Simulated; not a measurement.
# La3P, r2SCAN: a self-consistent calculation at fixed positions

Program: an electronic-structure code (development build), plane waves with its own PAW datasets. The cell is a known structure type with other elements put in, at an estimated volume. It was generated, and needn't be a real material.

## Input

Lengths are in Å, energies in eV and positions fractional. Keys for the starting density, mixing and convergence are left out.

```yaml
crystal:
  lattice:
    - [0.0, 4.033759, 4.033759]
    - [4.033759, 0.0, 4.033759]
    - [4.033759, 4.033759, 0.0]
  atoms:
    - { symbol: La, position: [0.25, 0.25, 0.25] }
    - { symbol: La, position: [0.75, 0.75, 0.75] }
    - { symbol: P, position: [0.0, 0.0, 0.0] }
    - { symbol: La, position: [0.5, 0.5, 0.5] }
kpoints:
  mp_grid: { grid: [4, 4, 4], shift: [0.0, 0.0, 0.0] }
magnetization:
  spin_polarized: false
scf:
  occupations: { method: methfessel_paxton, width: 0.1323 }
  lower_state_search: "off"
hamiltonian:
  pseudopotentials: { kind: paw }
  xc: r2scan
basis:
  ecutwfc: 500
```

## Result

- Free energy: -19553.7091 eV per cell, -4888.4273 eV per atom (its zero depends on the PAW datasets)
- Energy extrapolated to zero smearing: -19553.7066 eV per cell
- Valence electrons: 38
- k-points at the start of the run: 8
- Spin: not polarised

Electrons near each atom are the smooth valence density's integral over a sphere (radii in Å: La 1.40, P 1.39). The spheres may overlap, only waves up to 11 Å⁻¹ are summed, and the values aren't ionic charges.

| Atom | Electrons |
|---|---|
| La 1 | 8.23 |
| La 2 | 8.23 |
| P 3 | 4.09 |
| La 4 | 8.36 |

Long-wave Fourier components of the smooth valence density, as its integral over the cell times exp(-iG·r), in electrons:

| h k l | d, Å | Re | Im |
|---|---|---|---|
| 0 1 0 | 4.658 | -3.49 | 0.00 |
| 1 0 0 | 4.658 | -3.49 | 0.00 |
| 1 1 1 | 4.658 | -3.49 | 0.00 |
| 0 0 1 | 4.658 | -3.49 | 0.00 |
| 0 1 1 | 4.034 | -3.04 | 0.00 |
| 1 0 1 | 4.034 | -3.04 | 0.00 |
| 1 1 0 | 4.034 | -3.04 | 0.00 |
| 1 1 2 | 2.852 | 12.3 | 0.00 |
| 1 2 1 | 2.852 | 12.3 | 0.00 |
| 1 -1 0 | 2.852 | 12.3 | 0.00 |
| 2 1 1 | 2.852 | 12.3 | 0.00 |
| 0 1 -1 | 2.852 | 12.3 | 0.00 |
| 1 0 -1 | 2.852 | 12.3 | 0.00 |
| 0 1 2 | 2.432 | -1.71 | 0.00 |

This state isn't known to be the ground state.
